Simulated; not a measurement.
# RhO3Y, PBE +U with spin-orbit coupling: a self-consistent calculation at fixed positions

Program: an electronic-structure code (development build), plane waves with its own PAW datasets. The cell is a known structure type with other elements put in, at an estimated volume. It was generated, and needn't be a real material.

## Input

Lengths are in Å, energies in eV and positions fractional. Keys for the starting density, mixing and convergence are left out.

```yaml
crystal:
  lattice:
    - [4.15233378, 0.0, 0.0]
    - [0.0, 4.15233378, 0.0]
    - [0.0, 0.0, 4.15233378]
  atoms:
    - { symbol: Rh, position: [0.0, 0.0, 0.0] }
    - { symbol: O, position: [0.5, 0.0, 0.0] }
    - { symbol: O, position: [0.0, 0.5, 0.0] }
    - { symbol: O, position: [0.0, 0.0, 0.5] }
    - { symbol: "Y", position: [0.5, 0.5, 0.5] }
kpoints:
  mp_grid: { grid: [4, 4, 4], shift: [0.5, 0.5, 0.5] }
magnetization:
  noncollinear: true
  spin_orbit: true
scf:
  occupations: { method: gaussian, width: 0.015 }
hamiltonian:
  pseudopotentials: { kind: paw_fr }
  xc: pbe
  hubbard:
    projectors: all-electron-ortho-atomic
    sites: [{ species: Rh, l: d, u: 4.16, j: 0.84 }]
basis:
  ecutwfc: 420
```

## Result

- Free energy: -11954.5377 eV per cell, -2390.9075 eV per atom (its zero depends on the PAW datasets)
- Energy extrapolated to zero smearing: -11954.5377 eV per cell
- Valence electrons: 46
- k-points at the start of the run: 4
- Spin: spinor wavefunctions, with every site's spin moment under 0.01 μB

Electrons near each atom are the smooth valence density's integral over a sphere (radii in Å: Rh 1.40, O 0.95, Y 1.40). The spheres may overlap, only waves up to 11 Å⁻¹ are summed, and the values aren't ionic charges.

| Atom | Electrons |
|---|---|
| Rh 1 | 16.39 |
| O 2 | 5.58 |
| O 3 | 5.58 |
| O 4 | 5.58 |
| Y 5 | 8.41 |

Eigenvalues of the Hubbard occupation matrices (spin and orbital together):

- Rh 1 4d: 0.38 0.38 0.38 0.38 0.99 0.99 0.99 0.99 0.99 0.99

Long-wave Fourier components of the smooth valence density, as the integral over the cell of the density times exp(-iG·r), in electrons:

| h k l | d, Å | Re | Im |
|---|---|---|---|
| 0 0 1 | 4.152 | 11.3 | 0.00 |
| 0 1 0 | 4.152 | 11.3 | 0.00 |
| 1 0 0 | 4.152 | 11.3 | 0.00 |
| 0 1 1 | 2.936 | 10.9 | 0.00 |
| 0 1 -1 | 2.936 | 10.9 | 0.00 |
| 1 0 1 | 2.936 | 10.9 | 0.00 |
| 1 0 -1 | 2.936 | 10.9 | 0.00 |
| 1 1 0 | 2.936 | 10.9 | 0.00 |
| 1 -1 0 | 2.936 | 10.9 | 0.00 |
| 1 1 1 | 2.397 | -6.49 | 0.00 |
| 1 1 -1 | 2.397 | -6.49 | 0.00 |
| 1 -1 1 | 2.397 | -6.49 | 0.00 |
| 1 -1 -1 | 2.397 | -6.49 | 0.00 |
| 0 0 2 | 2.076 | 19.4 | 0.00 |

This state isn't known to be the ground state.
